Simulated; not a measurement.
# TbRh3B, HSE06: a self-consistent calculation at fixed positions

Program: an electronic-structure code (development build), plane waves with its own PAW datasets. The cell is a known structure type with other elements put in, at an estimated volume. It was generated, and needn't be a real material.

## Input

Lengths are in Å, energies in eV and positions fractional. Keys for the starting density, mixing and convergence are left out.

```yaml
crystal:
  lattice:
    - [4.130376, 0.0, 0.0]
    - [0.0, 4.130376, 0.0]
    - [0.0, 0.0, 4.130376]
  atoms:
    - { symbol: Tb, position: [0.0, 0.0, 0.0] }
    - { symbol: Rh, position: [0.0, 0.5, 0.5] }
    - { symbol: Rh, position: [0.5, 0.0, 0.5] }
    - { symbol: Rh, position: [0.5, 0.5, 0.0] }
    - { symbol: B, position: [0.5, 0.5, 0.5] }
kpoints:
  mp_grid: { grid: [3, 3, 3], shift: [0, 0, 0] }
magnetization:
  spin_polarized: false
scf:
  occupations: { method: gaussian, width: 0.2578 }
hamiltonian:
  pseudopotentials: { kind: paw }
  xc: hse06
basis:
  ecutwfc: 420
```

## Result

The hybrid ran on the mesh above. Its free energy and density were then corrected to a 4×4×4 mesh, by adding the change that a PBE run showed between the two meshes.

- Free energy: -29313.3686 eV per cell, -5862.6737 eV per atom (its zero depends on the PAW datasets)
- Valence electrons: 73
- Spin: not polarised

Electrons near each atom are the smooth valence density's integral over a sphere (radii in Å: Tb 1.40, Rh 1.40, B 1.15). The spheres may overlap, only waves up to 11 Å⁻¹ are summed, and the values aren't ionic charges.

| Atom | Electrons |
|---|---|
| Tb 1 | 16.86 |
| Rh 2 | 16.62 |
| Rh 3 | 16.62 |
| Rh 4 | 16.62 |
| B 5 | 3.54 |

Long-wave Fourier components of the smooth valence density, as its integral over the cell times exp(-iG·r), in electrons:

| h k l | d, Å | Re | Im |
|---|---|---|---|
| 0 0 1 | 4.130 | -1.02 | 0.00 |
| 0 1 0 | 4.130 | -1.02 | 0.00 |
| 1 0 0 | 4.130 | -1.02 | 0.00 |
| 0 1 1 | 2.921 | 2.02 | 0.00 |
| 0 1 -1 | 2.921 | 2.02 | 0.00 |
| 1 0 1 | 2.921 | 2.02 | 0.00 |
| 1 0 -1 | 2.921 | 2.02 | 0.00 |
| 1 1 0 | 2.921 | 2.02 | 0.00 |
| 1 -1 0 | 2.921 | 2.02 | 0.00 |
| 1 1 1 | 2.385 | 33.9 | 0.00 |
| 1 1 -1 | 2.385 | 33.9 | 0.00 |
| 1 -1 1 | 2.385 | 33.9 | 0.00 |
| 1 -1 -1 | 2.385 | 33.9 | 0.00 |
| 0 0 2 | 2.065 | 29.4 | 0.00 |

This state isn't known to be the ground state.
